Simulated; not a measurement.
# Ca4S2B8, r2SCAN: a self-consistent calculation at fixed positions

Program: an electronic-structure code (development build), plane waves with its own PAW datasets. The cell is a known structure type with other elements put in, then strained and with its atoms displaced. It was generated, and needn't be a real material.

## Input

Lengths are in Å, energies in eV and positions fractional. Keys for the starting density, mixing and convergence are left out.

```yaml
crystal:
  lattice:
    - [3.005975, 4.502594, 0.02507]
    - [2.789369, -4.356633, 0.123041]
    - [-0.167064, 0.074466, -6.655806]
  atoms:
    - { symbol: Ca, position: [0.498707, 0.500831, 0.994279] }
    - { symbol: Ca, position: [0.505706, 0.503004, 0.50216] }
    - { symbol: Ca, position: [0.199126, 0.806549, 0.750505] }
    - { symbol: Ca, position: [0.80042, 0.189037, 0.249003] }
    - { symbol: S, position: [0.848294, 0.134931, 0.745972] }
    - { symbol: S, position: [0.142719, 0.853397, 0.249634] }
    - { symbol: B, position: [0.244676, 0.755311, 0.440999] }
    - { symbol: B, position: [0.767188, 0.254063, 0.945203] }
    - { symbol: B, position: [0.744937, 0.238444, 0.551296] }
    - { symbol: B, position: [0.242757, 0.753174, 0.054099] }
    - { symbol: B, position: [0.73846, 0.816689, 0.749791] }
    - { symbol: B, position: [0.267763, 0.179982, 0.251999] }
    - { symbol: B, position: [0.817002, 0.729619, 0.25638] }
    - { symbol: B, position: [0.190927, 0.262697, 0.741764] }
kpoints:
  mp_grid: { grid: [4, 4, 3], shift: [0.5, 0.0, 0.0] }
magnetization:
  spin_polarized: false
scf:
  occupations: { method: methfessel_paxton, width: 0.0828 }
  lower_state_search: "off"
hamiltonian:
  pseudopotentials: { kind: paw }
  xc: r2scan
total_charge: 1
basis:
  ecutwfc: 500
```

## Result

- Free energy: -10328.6723 eV per cell, -737.7623 eV per atom (its zero depends on the PAW datasets)
- Energy extrapolated to zero smearing: -10328.6721 eV per cell
- Valence electrons: 75
- k-points at the start of the run: 24
- Spin: not polarised

Electrons near each atom are the smooth valence density's integral over a sphere (radii in Å: Ca 1.40, S 1.32, B 1.15). The spheres may overlap, only waves up to 11 Å⁻¹ are summed, and the values aren't ionic charges.

| Atom | Electrons |
|---|---|
| Ca 1 | 9.06 |
| Ca 2 | 9.15 |
| Ca 3 | 9.06 |
| Ca 4 | 9.06 |
| S 5 | 7.33 |
| S 6 | 7.46 |
| B 7 | 3.29 |
| B 8 | 3.28 |
| B 9 | 3.24 |
| B 10 | 3.33 |
| B 11 | 3.44 |
| B 12 | 3.31 |
| B 13 | 3.18 |
| B 14 | 3.02 |

Long-wave Fourier components of the smooth valence density, as its integral over the cell times exp(-iG·r), in electrons:

| h k l | d, Å | Re | Im |
|---|---|---|---|
| 0 0 1 | 6.648 | -0.30 | 0.30 |
| 1 0 0 | 4.958 | -4.04 | 0.34 |
| 0 1 0 | 4.734 | -3.05 | 0.51 |
| 1 -1 0 | 4.425 | 0.54 | -0.20 |
| 1 0 -1 | 4.034 | -4.29 | 0.15 |
| 0 1 -1 | 3.960 | 4.29 | 0.30 |
| 1 0 1 | 3.917 | 4.64 | -0.87 |
| 0 1 1 | 3.759 | -4.71 | -0.22 |
| 1 -1 1 | 3.725 | -2.09 | 0.72 |
| 1 -1 -1 | 3.643 | 1.53 | -0.29 |
| 0 0 2 | 3.324 | -7.26 | 0.22 |
| 1 1 0 | 2.892 | 27.3 | 0.24 |
| 1 0 -2 | 2.801 | -17.4 | 0.33 |
| 0 1 -2 | 2.793 | -17.7 | 0.23 |

This state isn't known to be the ground state.
